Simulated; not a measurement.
# C4K2Ag2, a composed functional: a self-consistent calculation at fixed positions

Program: an electronic-structure code (development build), plane waves with its own PAW datasets. The cell is a known structure type with other elements put in, at an estimated volume. It was generated, and needn't be a real material.

## Input

Lengths are in Å, energies in eV and positions fractional. Keys for the starting density, mixing and convergence are left out.

```yaml
crystal:
  lattice:
    - [5.029188, 0.0, 0.0]
    - [0.0, 5.029188, 0.0]
    - [0.0, 0.0, 7.792793]
  atoms:
    - { symbol: C, position: [0.1223, 0.5, 0.5] }
    - { symbol: C, position: [0.5, 0.1223, 0.0] }
    - { symbol: C, position: [0.8777, 0.5, 0.5] }
    - { symbol: C, position: [0.5, 0.8777, 0.0] }
    - { symbol: K, position: [0.0, 0.0, 0.25] }
    - { symbol: K, position: [0.0, 0.0, 0.75] }
    - { symbol: Ag, position: [0.5, 0.5, 0.0] }
    - { symbol: Ag, position: [0.5, 0.5, 0.5] }
kpoints:
  mp_grid: { grid: [2, 2, 2], shift: [0, 0, 0] }
magnetization:
  spin_polarized: false
scf:
  occupations: { method: fermi_dirac }
hamiltonian:
  pseudopotentials: { kind: paw }
  xc:
    exchange: pbe
    correlation: pbe
    exx: { coeff: 0.395, omega: 0.29 }
basis:
  ecutwfc: 420
```

## Result

The hybrid ran on the mesh above. Its free energy and density were then corrected to a 4×4×3 mesh, by adding the change that a PBE run showed between the two meshes.

- Free energy: -19269.7672 eV per cell, -2408.7209 eV per atom (its zero depends on the PAW datasets)
- Valence electrons: 72
- k-points at the start of the run: 6
- Spin: not polarised

Electrons near each atom are the smooth valence density's integral over a sphere (radii in Å: C 1.06, K 1.40, Ag 1.40). The spheres may overlap, only waves up to 11 Å⁻¹ are summed, and the values aren't ionic charges.

| Atom | Electrons |
|---|---|
| C 1 | 4.44 |
| C 2 | 4.44 |
| C 3 | 4.44 |
| C 4 | 4.44 |
| K 5 | 7.81 |
| K 6 | 7.81 |
| Ag 7 | 18.64 |
| Ag 8 | 18.64 |

Long-wave Fourier components of the smooth valence density, as the integral over the cell of the density times exp(-iG·r), in electrons:

| h k l | d, Å | Re | Im |
|---|---|---|---|
| 0 1 0 | 5.029 | -20.5 | 0.00 |
| 1 0 0 | 5.029 | -20.5 | 0.00 |
| 0 1 1 | 4.226 | 10.9 | 0.00 |
| 0 1 -1 | 4.226 | 10.9 | 0.00 |
| 1 0 1 | 4.226 | -10.9 | 0.00 |
| 1 0 -1 | 4.226 | -10.9 | 0.00 |
| 0 0 2 | 3.896 | 29.1 | 0.00 |
| 1 1 0 | 3.556 | 31.7 | 0.00 |
| 1 -1 0 | 3.556 | 31.7 | 0.00 |
| 0 1 2 | 3.080 | -37.5 | 0.00 |
| 0 1 -2 | 3.080 | -37.5 | 0.00 |
| 1 0 2 | 3.080 | -37.5 | 0.00 |
| 1 0 -2 | 3.080 | -37.5 | 0.00 |
| 1 1 2 | 2.627 | 8.14 | 0.00 |

This state isn't known to be the ground state.
